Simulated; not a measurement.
# Bi4La2Au2As, a composed functional: a self-consistent calculation at fixed positions

Program: an electronic-structure code (development build), plane waves with its own PAW datasets. The cell is a crystal's, with a point defect. It was generated, and needn't be a real material.

## Input

Lengths are in Å, energies in eV and positions fractional. Keys for the starting density, mixing and convergence are left out.

```yaml
crystal:
  lattice:
    - [4.833427, -0.02936, -0.020403]
    - [-0.02936, 4.801261, 0.037676]
    - [-0.043852, 0.080975, 10.375968]
  atoms:
    - { symbol: Bi, position: [0.251273, 0.201739, 0.830321] }
    - { symbol: Bi, position: [0.685421, 0.74199, 0.203899] }
    - { symbol: La, position: [0.767232, 0.76024, 0.782067] }
    - { symbol: La, position: [0.304322, 0.227862, 0.240291] }
    - { symbol: Bi, position: [0.711796, 0.303442, 0.479745] }
    - { symbol: Bi, position: [0.267356, 0.767769, 0.502414] }
    - { symbol: Au, position: [0.783872, 0.223359, 0.012757] }
    - { symbol: Au, position: [0.233402, 0.743905, 0.01601] }
    - { symbol: As, position: [0.898645, 0.773457, 0.385402] }
kpoints:
  mp_grid: { grid: [4, 4, 2], shift: [0.5, 0.5, 0.5] }
magnetization:
  spin_polarized: false
scf:
  occupations: { method: fermi_dirac }
  lower_state_search: "off"
hamiltonian:
  pseudopotentials: { kind: paw }
  xc: { exchange: { pbe: 0.17, b88: 0.83 }, correlation: lda }
basis:
  ecutwfc: 420
```

## Result

- Free energy: -94247.8747 eV per cell, -10471.9861 eV per atom (its zero depends on the PAW datasets)
- Energy extrapolated to zero smearing: -94247.7977 eV per cell
- Valence electrons: 135
- k-points at the start of the run: 16
- Spin: not polarised

Electrons near each atom are the smooth valence density's integral over a sphere (radii in Å: Bi 1.40, La 1.40, Au 1.40, As 1.40). The spheres may overlap, only waves up to 11 Å⁻¹ are summed, and the values aren't ionic charges.

| Atom | Electrons |
|---|---|
| Bi 1 | 12.95 |
| Bi 2 | 13.39 |
| La 3 | 8.19 |
| La 4 | 8.34 |
| Bi 5 | 13.05 |
| Bi 6 | 13.30 |
| Au 7 | 17.84 |
| Au 8 | 17.88 |
| As 9 | 15.25 |

Long-wave Fourier components of the smooth valence density, as its integral over the cell times exp(-iG·r), in electrons:

| h k l | d, Å | Re | Im |
|---|---|---|---|
| 0 0 1 | 10.375 | 10.8 | -15.7 |
| 0 0 2 | 5.187 | 26.0 | 15.2 |
| 1 0 0 | 4.833 | 4.81 | 6.33 |
| 0 1 0 | 4.801 | 5.66 | 13.6 |
| 1 0 -1 | 4.395 | -12.8 | -7.26 |
| 0 1 1 | 4.383 | 17.9 | -8.48 |
| 1 0 1 | 4.367 | 12.4 | -6.42 |
| 0 1 -1 | 4.331 | -9.05 | -12.4 |
| 0 1 2 | 3.551 | -0.05 | 2.89 |
| 1 0 -2 | 3.551 | 6.29 | -11.7 |
| 1 0 2 | 3.522 | 6.70 | 8.15 |
| 0 1 -2 | 3.496 | -4.17 | -3.63 |
| 0 0 3 | 3.458 | -6.00 | -13.0 |
| 1 -1 0 | 3.427 | -7.89 | -10.9 |

This state isn't known to be the ground state.
